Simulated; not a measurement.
# F6CdTi, a composed functional: a self-consistent calculation at fixed positions

Program: an electronic-structure code (development build), plane waves with its own PAW datasets. The cell is a slab in vacuum. It was generated, and needn't be a real material.

## Input

Lengths are in Å, energies in eV and positions fractional. Keys for the starting density, mixing and convergence are left out.

```yaml
crystal:
  lattice:
    - [5.282012, 0.0, 0.0]
    - [0.02668, 5.507365, 0.0]
    - [0.0, 0.0, 11.563774]
  atoms:
    - { symbol: F, position: [0.120825, 0.987597, 0.148762] }
    - { symbol: F, position: [0.674143, 0.076205, 0.240314] }
    - { symbol: F, position: [0.72353, 0.857952, 0.037429] }
    - { symbol: F, position: [0.530095, 0.277691, 0.053933] }
    - { symbol: F, position: [0.481453, 0.551439, 0.302906] }
    - { symbol: F, position: [0.973848, 0.398, 0.168704] }
    - { symbol: Cd, position: [0.856558, 0.151431, 0.10176] }
    - { symbol: Ti, position: [0.339652, 0.633315, 0.111743] }
kpoints:
  mp_grid: { grid: [4, 3, 1], shift: [0.5, 0.5, 0.0] }
magnetization:
  spin_polarized: true
scf:
  occupations: { method: fermi_dirac }
hamiltonian:
  pseudopotentials: { kind: paw }
  xc: { exchange: r2scan, correlation: pbesol }
basis:
  ecutwfc: 500
```

## Result

- Free energy: -15644.9464 eV per cell, -1955.6183 eV per atom (its zero depends on the PAW datasets)
- Energy extrapolated to zero smearing: -15644.8977 eV per cell
- Valence electrons: 74
- k-points at the start of the run: 6
- Spin: collinear
- Total spin moment of the cell: about 0.0 μB

Electrons near each atom are the smooth valence density's integral over a sphere (radii in Å: F 0.96, Cd 1.40, Ti 1.40). The spheres may overlap, only waves up to 11 Å⁻¹ are summed, and the values aren't ionic charges. The spin moments are the program's own, from other spheres that don't overlap.

| Atom | Electrons | Spin moment, μB |
|---|---|---|
| F 1 | 6.87 | 0.09 |
| F 2 | 6.68 | 0.30 |
| F 3 | 6.75 | 0.11 |
| F 4 | 6.76 | 0.06 |
| F 5 | 6.53 | 0.23 |
| F 6 | 6.90 | 0.14 |
| Cd 7 | 20.78 | 0.28 |
| Ti 8 | 10.03 | -1.03 |

Long-wave Fourier components of the smooth valence density, as the integral over the cell of the density times exp(-iG·r), in electrons:

| h k l | d, Å | Re | Im |
|---|---|---|---|
| 0 0 1 | 11.564 | 42.6 | -47.9 |
| 0 0 2 | 5.782 | 0.34 | -42.1 |
| 0 1 0 | 5.507 | 7.56 | -12.7 |
| 1 0 0 | 5.282 | -0.53 | 14.9 |
| 0 1 1 | 4.972 | 1.07 | -12.3 |
| 0 1 -1 | 4.972 | 18.4 | -6.34 |
| 1 0 1 | 4.804 | 12.2 | 9.64 |
| 1 0 -1 | 4.804 | -1.80 | 11.3 |
| 0 1 2 | 3.988 | -7.52 | -10.1 |
| 0 1 -2 | 3.988 | 16.0 | 9.97 |
| 1 0 2 | 3.900 | 5.44 | -8.71 |
| 1 0 -2 | 3.900 | -6.36 | 17.9 |
| 0 0 3 | 3.855 | -9.32 | -23.1 |
| 1 1 0 | 3.821 | 26.4 | 6.01 |

This state isn't known to be the ground state.
